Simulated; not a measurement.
# Cd2Rh4O8, PBE: a self-consistent calculation at fixed positions

Program: an electronic-structure code (development build), plane waves with its own PAW datasets. The cell is strained, with displaced atoms. It was generated, and needn't be a real material.

## Input

Lengths are in Å, energies in eV and positions fractional. Keys for the starting density, mixing and convergence are left out.

```yaml
crystal:
  lattice:
    - [0.007791, 4.347908, 4.332225]
    - [4.333756, 0.002362, 4.337654]
    - [4.33267, 4.352251, 0.003447]
  atoms:
    - { symbol: Cd, position: [0.003128, 0.001376, 0.001893] }
    - { symbol: Cd, position: [0.248013, 0.263758, 0.240933] }
    - { symbol: Rh, position: [0.630015, 0.625891, 0.628706] }
    - { symbol: Rh, position: [0.136059, 0.613652, 0.622983] }
    - { symbol: Rh, position: [0.628966, 0.631865, 0.114498] }
    - { symbol: Rh, position: [0.632179, 0.121118, 0.620693] }
    - { symbol: O, position: [0.391126, 0.392096, 0.392976] }
    - { symbol: O, position: [0.424982, 0.862943, 0.859273] }
    - { symbol: O, position: [0.379965, 0.393866, 0.836279] }
    - { symbol: O, position: [0.864337, 0.427714, 0.854359] }
    - { symbol: O, position: [0.819183, 0.396746, 0.397033] }
    - { symbol: O, position: [0.86103, 0.851636, 0.870054] }
    - { symbol: O, position: [0.394423, 0.828173, 0.387943] }
    - { symbol: O, position: [0.859121, 0.861954, 0.429679] }
kpoints:
  mp_grid: { grid: [4, 4, 4], shift: [0.5, 0.5, 0.0] }
magnetization:
  spin_polarized: false
scf:
  occupations: { method: fermi_dirac }
  lower_state_search: "off"
hamiltonian:
  pseudopotentials: { kind: paw }
  xc: pbe
basis:
  ecutwfc: 420
```

## Result

- Free energy: -46650.9027 eV per cell, -3332.2073 eV per atom (its zero depends on the PAW datasets)
- Energy extrapolated to zero smearing: -46650.8996 eV per cell
- Valence electrons: 156
- k-points at the start of the run: 32
- Spin: not polarised

Electrons near each atom are the smooth valence density's integral over a sphere (radii in Å: Cd 1.40, Rh 1.40, O 0.95). The spheres may overlap, only waves up to 11 Å⁻¹ are summed, and the values aren't ionic charges.

| Atom | Electrons |
|---|---|
| Cd 1 | 18.94 |
| Cd 2 | 18.99 |
| Rh 3 | 16.74 |
| Rh 4 | 16.84 |
| Rh 5 | 16.83 |
| Rh 6 | 16.75 |
| O 7 | 5.72 |
| O 8 | 5.73 |
| O 9 | 5.72 |
| O 10 | 5.74 |
| O 11 | 5.71 |
| O 12 | 5.70 |
| O 13 | 5.68 |
| O 14 | 5.73 |

Long-wave Fourier components of the smooth valence density, as its integral over the cell times exp(-iG·r), in electrons:

| h k l | d, Å | Re | Im |
|---|---|---|---|
| 1 1 1 | 5.013 | -6.96 | -9.15 |
| 0 1 0 | 5.010 | -9.21 | 7.83 |
| 0 0 1 | 5.008 | -5.87 | 7.89 |
| 1 0 0 | 5.001 | -6.93 | 7.34 |
| 1 0 1 | 4.349 | -0.38 | -1.49 |
| 1 1 0 | 4.333 | -2.00 | 0.89 |
| 0 1 1 | 4.329 | -0.17 | 0.13 |
| 1 1 2 | 3.071 | 28.7 | 1.53 |
| 0 1 -1 | 3.070 | 28.6 | 0.67 |
| 2 1 1 | 3.069 | 28.7 | -0.03 |
| 1 -1 0 | 3.066 | 28.8 | 3.30 |
| 1 2 1 | 3.066 | 28.6 | -1.89 |
| 1 0 -1 | 3.059 | 28.7 | -0.88 |
| 2 1 2 | 2.622 | 23.7 | -25.4 |

This state isn't known to be the ground state.
